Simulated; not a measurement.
# Br6Ir2, a composed functional: a self-consistent calculation at fixed positions

Program: an electronic-structure code (development build), plane waves with its own PAW datasets. The cell is disordered. It was generated, and needn't be a real material.

## Input

Lengths are in Å, energies in eV and positions fractional. Keys for the starting density, mixing and convergence are left out.

```yaml
crystal:
  lattice:
    - [6.402562, -0.774427, -0.992685]
    - [-0.37857, 6.238974, -0.113666]
    - [-0.07191, -0.595111, 5.775853]
  atoms:
    - { symbol: Br, position: [0.245581, 0.386738, 0.803793] }
    - { symbol: Br, position: [0.785167, 0.180052, 0.672509] }
    - { symbol: Br, position: [0.701512, 0.892046, 0.207248] }
    - { symbol: Br, position: [0.961898, 0.708827, 0.878468] }
    - { symbol: Ir, position: [0.664215, 0.379049, 0.144938] }
    - { symbol: Ir, position: [0.242964, 0.110041, 0.308971] }
    - { symbol: Br, position: [0.382277, 0.95251, 0.803694] }
    - { symbol: Br, position: [0.112234, 0.625096, 0.406773] }
kpoints:
  mp_grid: { grid: [3, 3, 3], shift: [0.5, 0.0, 0.5] }
magnetization:
  spin_polarized: false
scf:
  occupations: { method: fermi_dirac, width: 0.0349 }
  lower_state_search: "off"
hamiltonian:
  pseudopotentials: { kind: paw }
  xc: { exchange: r2scan, correlation: pbesol }
basis:
  ecutwfc: 500
```

## Result

- Free energy: -40705.9311 eV per cell, -5088.2414 eV per atom (its zero depends on the PAW datasets)
- Energy extrapolated to zero smearing: -40705.9035 eV per cell
- Valence electrons: 76
- k-points at the start of the run: 14
- Spin: not polarised

Electrons near each atom are the smooth valence density's integral over a sphere (radii in Å: Br 1.40, Ir 1.40). The spheres may overlap, only waves up to 11 Å⁻¹ are summed, and the values aren't ionic charges.

| Atom | Electrons |
|---|---|
| Br 1 | 5.89 |
| Br 2 | 5.90 |
| Br 3 | 5.88 |
| Br 4 | 5.90 |
| Ir 5 | 15.23 |
| Ir 6 | 15.22 |
| Br 7 | 5.91 |
| Br 8 | 5.92 |

Long-wave Fourier components of the smooth valence density, as the integral over the cell of the density times exp(-iG·r), in electrons:

| h k l | d, Å | Re | Im |
|---|---|---|---|
| 1 0 0 | 6.324 | -1.59 | -2.92 |
| 0 1 0 | 6.085 | 3.11 | -13.6 |
| 0 0 1 | 5.675 | 5.47 | -14.1 |
| 1 -1 0 | 4.892 | -2.36 | -19.3 |
| 1 0 -1 | 4.651 | -7.85 | 6.37 |
| 0 1 -1 | 4.501 | 0.81 | 1.96 |
| 1 1 0 | 4.008 | -2.21 | -2.40 |
| 1 0 1 | 3.896 | -4.05 | 15.2 |
| 0 1 1 | 3.870 | -14.5 | -1.58 |
| 1 -1 -1 | 3.734 | 14.8 | 2.13 |
| 1 -1 1 | 3.677 | -14.3 | -14.1 |
| 1 1 -1 | 3.657 | 13.8 | 1.97 |
| 2 0 0 | 3.162 | -20.0 | -9.12 |
| 2 -1 0 | 3.063 | -1.03 | -5.79 |

This state isn't known to be the ground state.
